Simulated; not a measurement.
# S4Mg4Li3Cl3, r2SCAN: a self-consistent calculation at fixed positions

Program: an electronic-structure code (development build), plane waves with its own PAW datasets. The cell is a stack of two films. It was generated, and needn't be a real material.

## Input

Lengths are in Å, energies in eV and positions fractional. Keys for the starting density, mixing and convergence are left out.

```yaml
crystal:
  lattice:
    - [3.737494, -0.086373, -0.072164]
    - [1.943548, -3.433921, 0.008183]
    - [-0.425648, -0.301479, 21.8526]
  atoms:
    - { symbol: S, position: [0.016497, 0.916846, 0.03057] }
    - { symbol: S, position: [0.351385, 0.257455, 0.167308] }
    - { symbol: S, position: [0.664829, 0.556241, 0.305907] }
    - { symbol: S, position: [0.976552, 0.898481, 0.431829] }
    - { symbol: Mg, position: [0.669646, 0.561934, 0.101915] }
    - { symbol: Mg, position: [0.026717, 0.885694, 0.23227] }
    - { symbol: Mg, position: [0.342918, 0.232647, 0.369103] }
    - { symbol: Mg, position: [0.673181, 0.545391, 0.504607] }
    - { symbol: Li, position: [0.670543, 0.699161, 0.652778] }
    - { symbol: Li, position: [0.017048, 0.04414, 0.797332] }
    - { symbol: Li, position: [0.37238, 0.355935, 0.937888] }
    - { symbol: Cl, position: [0.010395, 0.068421, 0.583051] }
    - { symbol: Cl, position: [0.358623, 0.370975, 0.72443] }
    - { symbol: Cl, position: [0.688002, 0.703293, 0.870253] }
kpoints:
  mp_grid: { grid: [6, 5, 1], shift: [0.0, 0.5, 0.0] }
magnetization:
  spin_polarized: false
scf:
  occupations: { method: gaussian, width: 0.0533 }
  lower_state_search: "off"
hamiltonian:
  pseudopotentials: { kind: paw }
  xc: r2scan
basis:
  ecutwfc: 500
```

## Result

- Free energy: -15217.1246 eV per cell, -1086.9375 eV per atom (its zero depends on the PAW datasets)
- Energy extrapolated to zero smearing: -15217.1225 eV per cell
- Valence electrons: 94
- k-points at the start of the run: 16
- Spin: not polarised

Electrons near each atom are the smooth valence density's integral over a sphere (radii in Å: S 1.32, Mg 1.40, Li 1.40, Cl 1.28). The spheres may overlap, only waves up to 11 Å⁻¹ are summed, and the values aren't ionic charges.

| Atom | Electrons |
|---|---|
| S 1 | 5.24 |
| S 2 | 5.47 |
| S 3 | 5.46 |
| S 4 | 5.44 |
| Mg 5 | 8.86 |
| Mg 6 | 8.85 |
| Mg 7 | 8.99 |
| Mg 8 | 8.83 |
| Li 9 | 2.46 |
| Li 10 | 2.41 |
| Li 11 | 2.38 |
| Cl 12 | 6.28 |
| Cl 13 | 6.24 |
| Cl 14 | 6.24 |

Long-wave Fourier components of the smooth valence density, as its integral over the cell times exp(-iG·r), in electrons:

| h k l | d, Å | Re | Im |
|---|---|---|---|
| 0 0 1 | 21.834 | -6.60 | -15.4 |
| 0 0 2 | 10.917 | -0.59 | -1.64 |
| 0 0 3 | 7.278 | -6.09 | -4.12 |
| 0 0 4 | 5.458 | -2.92 | -2.98 |
| 0 0 5 | 4.367 | -5.64 | 0.77 |
| 0 0 6 | 3.639 | -4.06 | -10.7 |
| 0 1 0 | 3.387 | -5.67 | 2.81 |
| 0 1 1 | 3.361 | 0.10 | 3.82 |
| 1 1 0 | 3.334 | 5.38 | -5.52 |
| 0 1 -1 | 3.333 | -1.69 | 7.46 |
| 1 1 -1 | 3.307 | -2.42 | 4.65 |
| 1 1 1 | 3.286 | 1.78 | 0.04 |
| 0 1 2 | 3.261 | -1.85 | 5.47 |
| 0 1 -2 | 3.209 | -9.47 | -0.56 |

This state isn't known to be the ground state.
